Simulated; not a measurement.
# WBa2TlO6, PBEsol +U: a self-consistent calculation at fixed positions

Program: an electronic-structure code (development build), plane waves with its own PAW datasets. The cell is a known structure type with other elements put in, at an estimated volume. It was generated, and needn't be a real material.

## Input

Lengths are in Å, energies in eV and positions fractional. Keys for the starting density, mixing and convergence are left out.

```yaml
crystal:
  lattice:
    - [0.0, 4.22652, 4.22652]
    - [4.22652, 0.0, 4.22652]
    - [4.22652, 4.22652, 0.0]
  atoms:
    - { symbol: W, position: [0.0, 0.0, 0.0] }
    - { symbol: Ba, position: [0.25, 0.25, 0.25] }
    - { symbol: Ba, position: [0.75, 0.75, 0.75] }
    - { symbol: Tl, position: [0.5, 0.5, 0.5] }
    - { symbol: O, position: [0.776, 0.224, 0.224] }
    - { symbol: O, position: [0.224, 0.776, 0.224] }
    - { symbol: O, position: [0.224, 0.776, 0.776] }
    - { symbol: O, position: [0.776, 0.224, 0.776] }
    - { symbol: O, position: [0.224, 0.224, 0.776] }
    - { symbol: O, position: [0.776, 0.776, 0.224] }
kpoints:
  mp_grid: { grid: [4, 4, 4], shift: [0.0, 0.0, 0.0] }
magnetization:
  spin_polarized: false
scf:
  occupations: { method: cold, width: 0.0108 }
hamiltonian:
  pseudopotentials: { kind: paw }
  xc: pbesol
  hubbard:
    projectors: all-electron-ortho-atomic
    sites: [{ species: W, l: d, u_eff: 2.28 }, { species: O, l: p, u_eff: 0.0 }]
    v: [{ species: [W, O], l: [d, p], v: 1.04, r_cut: 2.272 }]
basis:
  ecutwfc: 420
```

## Result

- Free energy: -36648.7697 eV per cell, -3664.8770 eV per atom (its zero depends on the PAW datasets)
- Energy extrapolated to zero smearing: -36648.7697 eV per cell
- Valence electrons: 83
- k-points at the start of the run: 8
- Spin: not polarised

Electrons near each atom are the smooth valence density's integral over a sphere (radii in Å: W 1.40, Ba 1.40, Tl 1.40, O 0.95). The spheres may overlap, only waves up to 11 Å⁻¹ are summed, and the values aren't ionic charges.

| Atom | Electrons |
|---|---|
| W 1 | 13.85 |
| Ba 2 | 7.33 |
| Ba 3 | 7.33 |
| Tl 4 | 11.39 |
| O 5 | 5.71 |
| O 6 | 5.71 |
| O 7 | 5.71 |
| O 8 | 5.71 |
| O 9 | 5.71 |
| O 10 | 5.71 |

Long-wave Fourier components of the smooth valence density, as its integral over the cell times exp(-iG·r), in electrons:

| h k l | d, Å | Re | Im |
|---|---|---|---|
| 0 0 1 | 4.880 | 5.83 | 0.00 |
| 0 1 0 | 4.880 | 5.83 | 0.00 |
| 1 0 0 | 4.880 | 5.83 | 0.00 |
| 1 1 1 | 4.880 | 5.83 | 0.00 |
| 0 1 1 | 4.226 | 18.8 | 0.00 |
| 1 0 1 | 4.226 | 18.8 | 0.00 |
| 1 1 0 | 4.226 | 18.8 | 0.00 |
| 0 1 -1 | 2.989 | 12.7 | 0.00 |
| 1 0 -1 | 2.989 | 12.7 | 0.00 |
| 1 1 2 | 2.989 | 12.7 | 0.00 |
| 1 2 1 | 2.989 | 12.7 | 0.00 |
| 1 -1 0 | 2.989 | 12.7 | 0.00 |
| 2 1 1 | 2.989 | 12.7 | 0.00 |
| 0 1 2 | 2.549 | -1.08 | 0.00 |

This state isn't known to be the ground state.
